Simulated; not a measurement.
# CsKF6YRb, PBE: a self-consistent calculation at fixed positions

Program: an electronic-structure code (development build), plane waves with its own PAW datasets. The cell is a crystal's, with a point defect. It was generated, and needn't be a real material.

## Input

Lengths are in Å, energies in eV and positions fractional. Keys for the starting density, mixing and convergence are left out.

```yaml
crystal:
  lattice:
    - [0.033042, 4.742311, 4.757485]
    - [4.833246, 0.003501, 4.787026]
    - [4.843221, 4.781827, -0.006474]
  atoms:
    - { symbol: Cs, position: [0.252295, 0.257641, 0.24854] }
    - { symbol: K, position: [0.744586, 0.747578, 0.74686] }
    - { symbol: F, position: [0.789844, 0.22641, 0.208934] }
    - { symbol: F, position: [0.218695, 0.780614, 0.220489] }
    - { symbol: F, position: [0.22844, 0.776081, 0.768255] }
    - { symbol: F, position: [0.786243, 0.203631, 0.787744] }
    - { symbol: F, position: [0.219883, 0.219554, 0.778002] }
    - { symbol: F, position: [0.764253, 0.792339, 0.220736] }
    - { symbol: "Y", position: [0.993267, 0.995734, 0.005129] }
    - { symbol: Rb, position: [0.490217, 0.499913, 0.507968] }
kpoints:
  mp_grid: { grid: [4, 3, 3], shift: [0.5, 0.5, 0.5] }
magnetization:
  spin_polarized: false
scf:
  occupations: { method: fermi_dirac, width: 0.1225 }
  lower_state_search: "off"
hamiltonian:
  pseudopotentials: { kind: paw }
  xc: pbe
basis:
  ecutwfc: 420
```

## Result

- Free energy: -19190.4784 eV per cell, -1919.0478 eV per atom (its zero depends on the PAW datasets)
- Energy extrapolated to zero smearing: -19190.4784 eV per cell
- Valence electrons: 80
- k-points at the start of the run: 18
- Spin: not polarised

Electrons near each atom are the smooth valence density's integral over a sphere (radii in Å: Cs 1.40, K 1.40, F 0.96, Y 1.40, Rb 1.40). The spheres may overlap, only waves up to 11 Å⁻¹ are summed, and the values aren't ionic charges.

| Atom | Electrons |
|---|---|
| Cs 1 | 6.68 |
| K 2 | 7.76 |
| F 3 | 6.72 |
| F 4 | 6.73 |
| F 5 | 6.71 |
| F 6 | 6.74 |
| F 7 | 6.72 |
| F 8 | 6.73 |
| Y 9 | 9.41 |
| Rb 10 | 7.52 |

Long-wave Fourier components of the smooth valence density, as its integral over the cell times exp(-iG·r), in electrons:

| h k l | d, Å | Re | Im |
|---|---|---|---|
| 0 0 1 | 5.548 | 9.02 | 1.12 |
| 1 1 1 | 5.537 | 9.14 | -0.63 |
| 0 1 0 | 5.532 | 9.33 | 1.17 |
| 1 0 0 | 5.487 | 8.31 | 0.72 |
| 0 1 1 | 4.822 | 15.6 | -1.29 |
| 1 1 0 | 4.775 | 15.7 | 0.36 |
| 1 0 1 | 4.760 | 16.0 | 1.20 |
| 1 1 2 | 3.403 | 9.95 | -0.27 |
| 1 2 1 | 3.401 | 9.85 | 1.46 |
| 1 0 -1 | 3.385 | 9.79 | 1.99 |
| 0 1 -1 | 3.384 | 10.4 | -0.93 |
| 1 -1 0 | 3.372 | 10.1 | 2.87 |
| 2 1 1 | 3.359 | 9.65 | -0.13 |
| 1 2 2 | 2.911 | -0.62 | 2.04 |

This state isn't known to be the ground state.
